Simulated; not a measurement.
# H4Er2, PBE: a self-consistent calculation at fixed positions

Program: an electronic-structure code (development build), plane waves with its own PAW datasets. The cell is a known structure type with other elements put in, at an estimated volume. It was generated, and needn't be a real material.

## Input

Lengths are in Å, energies in eV and positions fractional. Keys for the starting density, mixing and convergence are left out.

```yaml
crystal:
  lattice:
    - [0.0, 3.64250141, 0.0]
    - [1.8212507, -1.8212507, 2.28363197]
    - [-3.64250141, 0.0, 4.56726395]
  atoms:
    - { symbol: H, position: [0.125, 0.25, 0.625], spin: 0.0 }
    - { symbol: H, position: [0.625, 0.25, 0.125], spin: 0.0 }
    - { symbol: H, position: [0.375, 0.75, 0.875], spin: 0.0 }
    - { symbol: H, position: [0.875, 0.75, 0.375], spin: 0.0 }
    - { symbol: Er, position: [0.0, 0.0, 0.0], spin: 3.0 }
    - { symbol: Er, position: [0.5, 0.0, 0.5], spin: 3.0 }
kpoints:
  mp_grid: { grid: [6, 6, 3], shift: [0.0, 0.0, 0.5] }
magnetization:
  spin_polarized: true
scf:
  occupations: { method: methfessel_paxton, width: 0.0151 }
hamiltonian:
  pseudopotentials: { kind: paw }
  xc: pbe
basis:
  ecutwfc: 420
```

## Result

- Free energy: -24241.2717 eV per cell, -4040.2119 eV per atom (its zero depends on the PAW datasets)
- Energy extrapolated to zero smearing: -24241.2716 eV per cell
- Valence electrons: 48
- k-points at the start of the run: 56 (the crystal's symmetry wasn't imposed)
- Spin: collinear
- Total spin moment of the cell: about 5.2 μB

Electrons near each atom are the smooth valence density's integral over a sphere (radii in Å: H 0.66, Er 1.40). The spheres may overlap, only waves up to 11 Å⁻¹ are summed, and the values aren't ionic charges. The spin moments are the program's own, from other spheres that don't overlap.

| Atom | Electrons | Spin moment, μB |
|---|---|---|
| H 1 | 0.73 | 0.00 |
| H 2 | 0.73 | 0.00 |
| H 3 | 0.73 | 0.00 |
| H 4 | 0.73 | 0.00 |
| Er 5 | 20.08 | 2.62 |
| Er 6 | 20.08 | 2.62 |

Long-wave Fourier components of the smooth valence density, as the integral over the cell of the density times exp(-iG·r), in electrons:

| h k l | d, Å | Re | Im |
|---|---|---|---|
| 1 0 1 | 2.848 | 27.9 | 0.00 |
| 0 0 2 | 2.848 | 27.9 | 0.00 |
| 1 -1 -1 | 2.848 | 27.9 | 0.00 |
| 0 1 0 | 2.848 | 27.9 | 0.00 |
| 1 0 -1 | 2.576 | 23.2 | 0.00 |
| 1 -1 1 | 2.576 | 23.2 | 0.00 |
| 0 1 2 | 2.284 | 21.0 | 0.00 |
| 2 -1 0 | 1.821 | 19.9 | 0.00 |
| 0 1 -2 | 1.821 | 19.9 | 0.00 |
| 1 0 3 | 1.709 | 18.1 | 0.00 |
| 1 -1 -3 | 1.709 | 18.1 | 0.00 |
| 1 1 1 | 1.709 | 18.1 | 0.00 |
| 1 -2 -1 | 1.709 | 18.1 | 0.00 |
| 2 -1 -2 | 1.534 | 13.8 | 0.00 |

This state isn't known to be the ground state. An open f shell has many self-consistent states, and a run often ends in a higher one.
